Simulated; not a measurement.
# NaScTe2, PBE: a self-consistent calculation at fixed positions

Program: an electronic-structure code (development build), plane waves with its own PAW datasets. The cell is strained, with displaced atoms. It was generated, and needn't be a real material.

## Input

Lengths are in Å, energies in eV and positions fractional. Keys for the starting density, mixing and convergence are left out.

```yaml
crystal:
  lattice:
    - [4.394988, 0.07943, 0.073776]
    - [-2.128706, 3.636774, -0.025903]
    - [-2.043298, 1.20835, 7.691887]
  atoms:
    - { symbol: Na, position: [0.965729, 0.992815, 0.013246] }
    - { symbol: Sc, position: [0.465907, 0.479585, 0.506228] }
    - { symbol: Te, position: [0.213363, 0.754447, 0.720807] }
    - { symbol: Te, position: [0.800351, 0.289894, 0.279317] }
kpoints:
  mp_grid: { grid: [5, 5, 3], shift: [0.5, 0.5, 0.5] }
magnetization:
  spin_polarized: false
scf:
  occupations: { method: fermi_dirac }
  lower_state_search: "off"
hamiltonian:
  pseudopotentials: { kind: paw }
  xc: pbe
basis:
  ecutwfc: 420
```

## Result

- Free energy: -17586.7560 eV per cell, -4396.6890 eV per atom (its zero depends on the PAW datasets)
- Energy extrapolated to zero smearing: -17586.7554 eV per cell
- Valence electrons: 52
- k-points at the start of the run: 38
- Spin: not polarised

Electrons near each atom are the smooth valence density's integral over a sphere (radii in Å: Na 1.40, Sc 1.40, Te 1.40). The spheres may overlap, only waves up to 11 Å⁻¹ are summed, and the values aren't ionic charges.

| Atom | Electrons |
|---|---|
| Na 1 | 8.20 |
| Sc 2 | 9.33 |
| Te 3 | 14.19 |
| Te 4 | 14.19 |

Long-wave Fourier components of the smooth valence density, as its integral over the cell times exp(-iG·r), in electrons:

| h k l | d, Å | Re | Im |
|---|---|---|---|
| 0 0 1 | 7.722 | -6.81 | -0.32 |
| 0 0 2 | 3.861 | -6.72 | -1.78 |
| 1 0 0 | 3.800 | 5.91 | -0.30 |
| 1 -1 -1 | 3.649 | 0.20 | 0.93 |
| 0 1 0 | 3.626 | -2.45 | -0.27 |
| 1 0 -1 | 3.604 | -8.02 | 4.86 |
| 1 -1 0 | 3.560 | -7.21 | -0.24 |
| 0 1 1 | 3.508 | -6.22 | 3.23 |
| 1 0 1 | 3.244 | 31.3 | 1.28 |
| 0 1 -1 | 3.096 | 32.0 | -0.74 |
| 1 -1 -2 | 3.088 | 31.4 | 5.09 |
| 1 -1 1 | 2.933 | 6.66 | 0.88 |
| 1 0 -2 | 2.908 | 2.00 | 0.59 |
| 0 1 2 | 2.886 | 8.74 | -2.30 |

This state isn't known to be the ground state.
